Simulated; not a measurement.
# Ca2O2Br2, a composed functional: a self-consistent calculation at fixed positions

Program: an electronic-structure code (development build), plane waves with its own PAW datasets. The cell is a known structure type with other elements put in, at an estimated volume. It was generated, and needn't be a real material.

## Input

Lengths are in Å, energies in eV and positions fractional. Keys for the starting density, mixing and convergence are left out.

```yaml
crystal:
  lattice:
    - [4.033375, 0.0, 0.0]
    - [0.0, 3.713857, 0.0]
    - [0.0, 0.0, 9.08388]
  atoms:
    - { symbol: Ca, position: [0.25, 0.75, 0.1108] }
    - { symbol: Ca, position: [0.75, 0.25, 0.8892] }
    - { symbol: O, position: [0.25, 0.25, 0.945] }
    - { symbol: O, position: [0.75, 0.75, 0.055] }
    - { symbol: Br, position: [0.25, 0.25, 0.328] }
    - { symbol: Br, position: [0.75, 0.75, 0.672] }
kpoints:
  mp_grid: { grid: [3, 3, 1], shift: [0, 0, 0] }
magnetization:
  spin_polarized: false
scf:
  occupations: { method: fermi_dirac }
hamiltonian:
  pseudopotentials: { kind: paw }
  xc: { preset: r2scan0, exx: 0.386 }
basis:
  ecutwfc: 500
```

## Result

The hybrid ran on the mesh above. Its free energy and density were then corrected to a 5×5×2 mesh, by adding the change that an r2SCAN run showed between the two meshes.

- Free energy: -10364.9638 eV per cell, -1727.4940 eV per atom (its zero depends on the PAW datasets)
- Valence electrons: 46
- k-points at the start of the run: 4
- Spin: not polarised

Electrons near each atom are the smooth valence density's integral over a sphere (radii in Å: Ca 1.40, O 0.95, Br 1.40). The spheres may overlap, only waves up to 11 Å⁻¹ are summed, and the values aren't ionic charges.

| Atom | Electrons |
|---|---|
| Ca 1 | 8.88 |
| Ca 2 | 8.88 |
| O 3 | 5.65 |
| O 4 | 5.65 |
| Br 5 | 5.99 |
| Br 6 | 5.99 |

Long-wave Fourier components of the smooth valence density, as its integral over the cell times exp(-iG·r), in electrons:

| h k l | d, Å | Re | Im |
|---|---|---|---|
| 0 0 1 | 9.084 | 19.1 | 0.00 |
| 0 0 2 | 4.542 | 5.79 | 0.00 |
| 1 0 1 | 3.686 | -11.8 | 0.00 |
| 1 0 -1 | 3.686 | 11.8 | 0.00 |
| 0 1 1 | 3.438 | 5.16 | 0.00 |
| 0 1 -1 | 3.438 | -5.16 | 0.00 |
| 0 0 3 | 3.028 | 4.57 | 0.00 |
| 1 0 2 | 3.016 | -0.62 | 0.00 |
| 1 0 -2 | 3.016 | 0.62 | 0.00 |
| 0 1 2 | 2.875 | 20.6 | 0.00 |
| 0 1 -2 | 2.875 | -20.6 | 0.00 |
| 1 1 0 | 2.732 | -2.83 | 0.00 |
| 1 -1 0 | 2.732 | 2.83 | 0.00 |
| 1 1 1 | 2.616 | 1.87 | 0.00 |

This state isn't known to be the ground state.
